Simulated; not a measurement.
# Sn2LaCo2, PBE: a self-consistent calculation at fixed positions

Program: an electronic-structure code (development build), plane waves with its own PAW datasets. The cell is a known structure type with other elements put in, then strained and with its atoms displaced. It was generated, and needn't be a real material.

## Input

Lengths are in Å, energies in eV and positions fractional. Keys for the starting density, mixing and convergence are left out.

```yaml
crystal:
  lattice:
    - [0.059731, 4.30932, -0.009061]
    - [4.34357, 0.059731, 0.024881]
    - [2.173233, 2.194874, -4.983702]
  atoms:
    - { symbol: Sn, position: [0.353947, 0.407421, 0.196292] }
    - { symbol: Sn, position: [0.604096, 0.66331, 0.727892] }
    - { symbol: La, position: [0.99604, 0.056097, 0.99811] }
    - { symbol: Co, position: [0.773951, 0.290749, 0.427598] }
    - { symbol: Co, position: [0.191291, 0.736848, 0.496571] }
kpoints:
  mp_grid: { grid: [5, 5, 4], shift: [0.5, 0.0, 0.0] }
magnetization:
  spin_polarized: false
scf:
  occupations: { method: fermi_dirac }
  lower_state_search: "off"
hamiltonian:
  pseudopotentials: { kind: paw }
  xc: pbe
basis:
  ecutwfc: 420
```

## Result

- Free energy: -28549.9200 eV per cell, -5709.9840 eV per atom (its zero depends on the PAW datasets)
- Energy extrapolated to zero smearing: -28549.8345 eV per cell
- Valence electrons: 73
- k-points at the start of the run: 51
- Spin: not polarised

Electrons near each atom are the smooth valence density's integral over a sphere (radii in Å: Sn 1.40, La 1.40, Co 1.39). The spheres may overlap, only waves up to 11 Å⁻¹ are summed, and the values aren't ionic charges.

| Atom | Electrons |
|---|---|
| Sn 1 | 12.89 |
| Sn 2 | 12.82 |
| La 3 | 8.33 |
| Co 4 | 16.81 |
| Co 5 | 16.77 |

Long-wave Fourier components of the smooth valence density, as its integral over the cell times exp(-iG·r), in electrons:

| h k l | d, Å | Re | Im |
|---|---|---|---|
| 0 0 1 | 4.991 | -19.2 | -6.39 |
| 0 1 0 | 3.999 | -12.8 | 1.40 |
| 0 1 1 | 3.965 | -11.5 | -2.46 |
| 1 0 1 | 3.962 | -9.64 | -5.82 |
| 1 0 0 | 3.949 | -0.76 | -0.92 |
| 1 1 1 | 3.101 | -3.79 | -5.36 |
| 1 -1 0 | 3.017 | -5.66 | 2.27 |
| 0 1 -1 | 2.656 | 19.8 | -8.17 |
| 1 1 0 | 2.640 | 24.0 | -0.49 |
| 1 0 2 | 2.639 | 6.25 | 2.44 |
| 1 1 2 | 2.628 | 26.4 | 11.5 |
| 1 0 -1 | 2.628 | 1.42 | 0.47 |
| 0 1 2 | 2.627 | 16.1 | 3.28 |
| 1 -1 1 | 2.595 | 24.6 | 11.5 |

This state isn't known to be the ground state.
